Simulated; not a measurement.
# Cr2Cl4, HSE06: a self-consistent calculation at fixed positions

Program: an electronic-structure code (development build), plane waves with its own PAW datasets. The cell is strained, with displaced atoms. It was generated, and needn't be a real material.

## Input

Lengths are in Å, energies in eV and positions fractional. Keys for the starting density, mixing and convergence are left out.

```yaml
crystal:
  lattice:
    - [6.088568, -0.001192, 0.009167]
    - [-0.001322, 6.760288, -0.022952]
    - [0.005352, -0.012086, 3.5468]
  atoms:
    - { symbol: Cr, position: [0.020759, 0.998626, 0.010341], spin: 3.0 }
    - { symbol: Cr, position: [0.521289, 0.502167, 0.496285], spin: -3.0 }
    - { symbol: Cl, position: [0.280174, 0.364233, 0.001654], spin: 0.0 }
    - { symbol: Cl, position: [0.706109, 0.642338, 0.989666], spin: 0.0 }
    - { symbol: Cl, position: [0.791405, 0.139461, 0.478952], spin: 0.0 }
    - { symbol: Cl, position: [0.217913, 0.87812, 0.500025], spin: 0.0 }
kpoints:
  mp_grid: { grid: [3, 3, 5], shift: [0, 0, 0] }
magnetization:
  spin_polarized: true
scf:
  occupations: { method: gaussian, width: 0.2485 }
hamiltonian:
  pseudopotentials: { kind: paw }
  xc: hse06
basis:
  ecutwfc: 420
```

## Result

- Free energy: -11082.1944 eV per cell, -1847.0324 eV per atom (its zero depends on the PAW datasets)
- Energy extrapolated to zero smearing: -11082.1944 eV per cell
- Valence electrons: 56
- k-points at the start of the run: 23
- Spin: collinear
- Total spin moment of the cell: about 0.0 μB

Electrons near each atom are the smooth valence density's integral over a sphere (radii in Å: Cr 1.40, Cl 1.28). The spheres may overlap, only waves up to 11 Å⁻¹ are summed, and the values aren't ionic charges. The spin moments are the program's own, from other spheres that don't overlap.

| Atom | Electrons | Spin moment, μB |
|---|---|---|
| Cr 1 | 13.11 | 3.35 |
| Cr 2 | 13.04 | -3.37 |
| Cl 3 | 6.26 | 0.03 |
| Cl 4 | 6.34 | 0.02 |
| Cl 5 | 6.28 | -0.03 |
| Cl 6 | 6.35 | -0.01 |

Long-wave Fourier components of the smooth valence density, as the integral over the cell of the density times exp(-iG·r), in electrons:

| h k l | d, Å | Re | Im |
|---|---|---|---|
| 0 1 0 | 6.760 | 0.48 | -0.06 |
| 1 0 0 | 6.088 | 0.00 | -0.17 |
| 1 -1 0 | 4.525 | 25.9 | -2.46 |
| 1 1 0 | 4.523 | 25.2 | -3.92 |
| 0 0 1 | 3.547 | 0.01 | -1.26 |
| 0 2 0 | 3.380 | 18.1 | 0.00 |
| 0 1 -1 | 3.150 | 9.82 | 1.17 |
| 0 1 1 | 3.132 | 8.63 | -0.56 |
| 1 0 1 | 3.069 | 15.5 | -3.08 |
| 1 0 -1 | 3.061 | 15.2 | -1.90 |
| 2 0 0 | 3.044 | 5.55 | -5.15 |
| 1 -2 0 | 2.956 | -13.0 | -1.49 |
| 1 2 0 | 2.955 | 13.4 | -0.40 |
| 1 -1 1 | 2.801 | 9.47 | -0.09 |

This state isn't known to be the ground state.
